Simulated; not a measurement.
# ReMn2Cl6, a composed functional: a self-consistent calculation at fixed positions

Program: an electronic-structure code (development build), plane waves with its own PAW datasets. The cell is a known structure type with other elements put in, at an estimated volume. It was generated, and needn't be a real material.

## Input

Lengths are in Å, energies in eV and positions fractional. Keys for the starting density, mixing and convergence are left out.

```yaml
crystal:
  lattice:
    - [6.516667, 0.0, 0.0]
    - [-3.258333, 5.643604, 0.0]
    - [-3.258333, 1.881201, 5.528951]
  atoms:
    - { symbol: Re, position: [0.5, 0.5, 0.5001] }
    - { symbol: Mn, position: [0.7657, 0.2343, 0.297] }
    - { symbol: Mn, position: [0.2343, 0.7657, 0.703] }
    - { symbol: Cl, position: [0.37217, 0.26833, 0.25641] }
    - { symbol: Cl, position: [0.73167, 0.84743, 0.25641] }
    - { symbol: Cl, position: [0.15257, 0.62783, 0.25641] }
    - { symbol: Cl, position: [0.62783, 0.73167, 0.74359] }
    - { symbol: Cl, position: [0.26833, 0.15257, 0.74359] }
    - { symbol: Cl, position: [0.84743, 0.37217, 0.74359] }
kpoints:
  mp_grid: { grid: [4, 4, 3], shift: [0.5, 0.5, 0.0] }
magnetization:
  spin_polarized: false
scf:
  occupations: { method: fermi_dirac }
  lower_state_search: "off"
hamiltonian:
  pseudopotentials: { kind: paw }
  xc: { exchange: r2scan, correlation: pbe }
basis:
  ecutwfc: 500
```

## Result

- Free energy: -25186.3598 eV per cell, -2798.4844 eV per atom (its zero depends on the PAW datasets)
- Energy extrapolated to zero smearing: -25186.1710 eV per cell
- Valence electrons: 87
- k-points at the start of the run: 24
- Spin: not polarised

Electrons near each atom are the smooth valence density's integral over a sphere (radii in Å: Re 1.40, Mn 1.40, Cl 1.28). The spheres may overlap, only waves up to 11 Å⁻¹ are summed, and the values aren't ionic charges.

| Atom | Electrons |
|---|---|
| Re 1 | 13.86 |
| Mn 2 | 13.76 |
| Mn 3 | 13.76 |
| Cl 4 | 6.31 |
| Cl 5 | 6.31 |
| Cl 6 | 6.31 |
| Cl 7 | 6.31 |
| Cl 8 | 6.31 |
| Cl 9 | 6.31 |

Long-wave Fourier components of the smooth valence density, as its integral over the cell times exp(-iG·r), in electrons:

| h k l | d, Å | Re | Im |
|---|---|---|---|
| 0 0 1 | 5.529 | -21.1 | 0.01 |
| 0 1 0 | 5.343 | -12.2 | 0.00 |
| 1 0 0 | 5.343 | -12.2 | 0.00 |
| 1 -1 -1 | 5.343 | -12.2 | 0.00 |
| 0 1 1 | 4.666 | -7.30 | -0.01 |
| 1 0 -1 | 4.666 | -7.29 | 0.01 |
| 1 -1 0 | 4.666 | -7.30 | 0.01 |
| 0 1 -1 | 3.342 | 25.0 | 0.01 |
| 1 0 1 | 3.342 | 25.0 | -0.01 |
| 1 -1 -2 | 3.342 | 25.0 | 0.00 |
| 1 1 0 | 3.258 | 20.3 | 0.00 |
| 1 -2 -1 | 3.258 | 20.3 | 0.00 |
| 2 -1 -1 | 3.258 | 20.3 | 0.00 |
| 0 1 2 | 2.860 | 2.84 | 0.01 |

This state isn't known to be the ground state.
